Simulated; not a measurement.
# Y4Se6Ge2, LDA with spin-orbit coupling: a self-consistent calculation at fixed positions

Program: an electronic-structure code (development build), plane waves with its own PAW datasets. The cell is a known structure type with other elements put in, then strained and with its atoms displaced. It was generated, and needn't be a real material.

## Input

Lengths are in Å, energies in eV and positions fractional. Keys for the starting density, mixing and convergence are left out.

```yaml
crystal:
  lattice:
    - [-0.10347, 6.958342, -0.035393]
    - [6.450489, -3.579878, 0.040299]
    - [-1.27713, 3.538905, -7.625349]
  atoms:
    - { symbol: "Y", position: [0.811594, 0.434197, 0.820514] }
    - { symbol: "Y", position: [0.193204, 0.556951, 0.179858] }
    - { symbol: Se, position: [0.105821, 0.802794, 0.602454] }
    - { symbol: Se, position: [0.888452, 0.191249, 0.405684] }
    - { symbol: Ge, position: [0.125585, 0.061526, 0.819445] }
    - { symbol: Ge, position: [0.882803, 0.944129, 0.18836] }
    - { symbol: Se, position: [0.292629, 0.001489, 0.994135] }
    - { symbol: Se, position: [0.712828, 0.00015, 0.996277] }
    - { symbol: "Y", position: [0.580771, 0.804372, 0.63136] }
    - { symbol: "Y", position: [0.398727, 0.191017, 0.377301] }
    - { symbol: Se, position: [0.294719, 0.376633, 0.774803] }
    - { symbol: Se, position: [0.712601, 0.635041, 0.224096] }
kpoints:
  mp_grid: { grid: [3, 3, 3], shift: [0.5, 0.0, 0.0] }
magnetization:
  noncollinear: true
  spin_orbit: true
scf:
  occupations: { method: fermi_dirac, width: 0.0969 }
hamiltonian:
  pseudopotentials: { kind: paw_fr }
  xc: lda
basis:
  ecutwfc: 420
```

## Result

- Free energy: -55719.7221 eV per cell, -4643.3102 eV per atom (its zero depends on the PAW datasets)
- Energy extrapolated to zero smearing: -55719.5681 eV per cell
- Valence electrons: 168
- k-points at the start of the run: 14
- Spin: spinor wavefunctions, with every site's spin moment under 0.01 μB

Electrons near each atom are the smooth valence density's integral over a sphere (radii in Å: Y 1.40, Se 1.40, Ge 1.40). The spheres may overlap, only waves up to 11 Å⁻¹ are summed, and the values aren't ionic charges.

| Atom | Electrons |
|---|---|
| Y 1 | 8.69 |
| Y 2 | 8.70 |
| Se 3 | 15.18 |
| Se 4 | 15.23 |
| Ge 5 | 13.64 |
| Ge 6 | 13.77 |
| Se 7 | 15.03 |
| Se 8 | 15.00 |
| Y 9 | 8.71 |
| Y 10 | 8.69 |
| Se 11 | 15.26 |
| Se 12 | 15.33 |

Long-wave Fourier components of the smooth valence density, as its integral over the cell times exp(-iG·r), in electrons:

| h k l | d, Å | Re | Im |
|---|---|---|---|
| 0 0 1 | 7.603 | 15.6 | 1.64 |
| 0 1 0 | 6.312 | 32.3 | -0.01 |
| 1 -1 1 | 5.899 | 16.4 | -2.11 |
| 1 0 0 | 5.733 | 17.5 | -0.80 |
| 1 -1 0 | 5.547 | 23.3 | 0.92 |
| 1 0 1 | 5.471 | 25.8 | -1.36 |
| 0 1 -1 | 5.297 | 8.29 | 0.21 |
| 0 1 1 | 4.510 | 22.7 | -0.26 |
| 1 -1 2 | 4.097 | -37.0 | 0.27 |
| 1 0 -1 | 4.015 | -37.8 | 0.96 |
| 0 0 2 | 3.801 | -14.0 | 1.66 |
| 1 -1 -1 | 3.756 | -2.68 | 1.35 |
| 1 0 2 | 3.753 | -5.37 | 0.07 |
| 1 -2 1 | 3.670 | 2.65 | -1.86 |

This state isn't known to be the ground state.
